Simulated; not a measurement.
# H6Mn2Tb2, r2SCAN: a self-consistent calculation at fixed positions

Program: an electronic-structure code (development build), plane waves with its own PAW datasets. The cell is a known structure type with other elements put in, at an estimated volume. It was generated, and needn't be a real material.

## Input

Lengths are in Å, energies in eV and positions fractional. Keys for the starting density, mixing and convergence are left out.

```yaml
crystal:
  lattice:
    - [3.71465769, 3.71465769, 0.0]
    - [3.71465769, -3.71465769, 0.0]
    - [0.0, 0.0, 3.71465769]
  atoms:
    - { symbol: H, position: [0.25, 0.25, 0.0] }
    - { symbol: H, position: [0.75, 0.75, 0.0] }
    - { symbol: H, position: [0.25, 0.75, 0.0] }
    - { symbol: H, position: [0.75, 0.25, 0.0] }
    - { symbol: H, position: [0.0, 0.0, 0.5] }
    - { symbol: H, position: [0.5, 0.5, 0.5] }
    - { symbol: Mn, position: [0.0, 0.0, 0.0] }
    - { symbol: Mn, position: [0.5, 0.5, 0.0] }
    - { symbol: Tb, position: [0.0, 0.5, 0.5] }
    - { symbol: Tb, position: [0.5, 0.0, 0.5] }
kpoints:
  mp_grid: { grid: [4, 4, 5], shift: [0.0, 0.0, 0.5] }
magnetization:
  spin_polarized: true
scf:
  occupations: { method: fermi_dirac, width: 0.0122 }
hamiltonian:
  pseudopotentials: { kind: paw }
  xc: r2scan
basis:
  ecutwfc: 500
```

## Result

- Free energy: -27820.9740 eV per cell, -2782.0974 eV per atom (its zero depends on the PAW datasets)
- Energy extrapolated to zero smearing: -27820.9714 eV per cell
- Valence electrons: 74
- k-points at the start of the run: 42 (the crystal's symmetry wasn't imposed)
- Spin: collinear
- Total spin moment of the cell: about 7.2 μB

Electrons near each atom are the smooth valence density's integral over a sphere (radii in Å: H 0.66, Mn 1.40, Tb 1.40). The spheres may overlap, only waves up to 11 Å⁻¹ are summed, and the values aren't ionic charges. The spin moments are the program's own, from other spheres that don't overlap.

| Atom | Electrons | Spin moment, μB |
|---|---|---|
| H 1 | 0.67 | 0.00 |
| H 2 | 0.67 | 0.00 |
| H 3 | 0.67 | 0.00 |
| H 4 | 0.67 | 0.00 |
| H 5 | 0.67 | 0.00 |
| H 6 | 0.67 | 0.00 |
| Mn 7 | 14.60 | -2.45 |
| Mn 8 | 14.60 | -2.45 |
| Tb 9 | 16.70 | 6.11 |
| Tb 10 | 16.70 | 6.11 |

Long-wave Fourier components of the smooth valence density, as its integral over the cell times exp(-iG·r), in electrons:

| h k l | d, Å | Re | Im |
|---|---|---|---|
| 1 1 0 | 3.715 | -1.63 | 0.00 |
| 1 -1 0 | 3.715 | -1.63 | 0.00 |
| 0 0 1 | 3.715 | -1.65 | 0.00 |
| 0 2 0 | 2.627 | 38.4 | 0.00 |
| 1 1 1 | 2.627 | 38.3 | 0.00 |
| 1 1 -1 | 2.627 | 38.3 | 0.00 |
| 1 -1 1 | 2.627 | 38.3 | 0.00 |
| 1 -1 -1 | 2.627 | 38.3 | 0.00 |
| 2 0 0 | 2.627 | 38.4 | 0.00 |
| 0 2 1 | 2.145 | -3.51 | 0.00 |
| 0 2 -1 | 2.145 | -3.51 | 0.00 |
| 2 0 1 | 2.145 | -3.52 | 0.00 |
| 2 0 -1 | 2.145 | -3.52 | 0.00 |
| 2 2 0 | 1.857 | 29.8 | 0.00 |

This state isn't known to be the ground state. An open f shell has many self-consistent states, and a run often ends in a higher one.
